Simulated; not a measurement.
# GdSb, r2SCAN +U with spin-orbit coupling: a self-consistent calculation at fixed positions

Program: an electronic-structure code (development build), plane waves with its own PAW datasets. The cell is a known structure type with other elements put in, at an estimated volume. It was generated, and needn't be a real material.

## Input

Lengths are in Å, energies in eV and positions fractional. Keys for the starting density, mixing and convergence are left out.

```yaml
crystal:
  lattice:
    - [0.0, 3.17600355, 3.17600355]
    - [3.17600355, 0.0, 3.17600355]
    - [3.17600355, 3.17600355, 0.0]
  atoms:
    - { symbol: Gd, position: [0.0, 0.0, 0.0] }
    - { symbol: Sb, position: [0.5, 0.5, 0.5] }
kpoints:
  mp_grid: { grid: [5, 5, 5], shift: [0.0, 0.0, 0.0] }
magnetization:
  noncollinear: true
  spin_orbit: true
scf:
  occupations: { method: gaussian, width: 0.054 }
hamiltonian:
  pseudopotentials: { kind: paw_fr }
  xc: r2scan
  hubbard:
    projectors: all-electron-ortho-atomic
    sites: [{ species: Gd, l: f, u_eff: 4.49 }]
basis:
  ecutwfc: 500
```

## Result

- Free energy: -15809.5858 eV per cell, -7904.7929 eV per atom (its zero depends on the PAW datasets)
- Energy extrapolated to zero smearing: -15809.5828 eV per cell
- Valence electrons: 33
- k-points at the start of the run: 63 (the crystal's symmetry wasn't imposed)
- Spin: spinor wavefunctions, with every site's spin moment under 0.01 μB

Electrons near each atom are the smooth valence density's integral over a sphere (radii in Å: Gd 1.40, Sb 1.40). The spheres may overlap, only waves up to 11 Å⁻¹ are summed, and the values aren't ionic charges.

| Atom | Electrons |
|---|---|
| Gd 1 | 15.81 |
| Sb 2 | 13.25 |

Eigenvalues of the Hubbard occupation matrices (spin and orbital together):

- Gd 1 4f: 0.00 0.00 0.00 0.00 0.00 0.00 0.85 0.85 0.98 0.98 0.99 0.99 1.00 1.00

Long-wave Fourier components of the smooth valence density, as its integral over the cell times exp(-iG·r), in electrons:

| h k l | d, Å | Re | Im |
|---|---|---|---|
| 0 0 1 | 3.667 | 1.83 | 0.00 |
| 0 1 0 | 3.667 | 1.83 | 0.00 |
| 1 0 0 | 3.667 | 1.83 | 0.00 |
| 1 1 1 | 3.667 | 1.82 | 0.00 |
| 0 1 1 | 3.176 | 20.4 | 0.00 |
| 1 0 1 | 3.176 | 20.4 | 0.00 |
| 1 1 0 | 3.176 | 20.4 | 0.00 |
| 1 2 1 | 2.246 | 14.5 | 0.00 |
| 2 1 1 | 2.246 | 14.5 | 0.00 |
| 0 1 -1 | 2.246 | 14.5 | 0.00 |
| 1 0 -1 | 2.246 | 14.5 | 0.00 |
| 1 1 2 | 2.246 | 14.5 | 0.00 |
| 1 -1 0 | 2.246 | 14.5 | 0.00 |
| 0 1 2 | 1.915 | 0.79 | 0.00 |

A later search on this cell and these settings reached a state 4363 meV per atom lower, so the state above isn't the ground state.
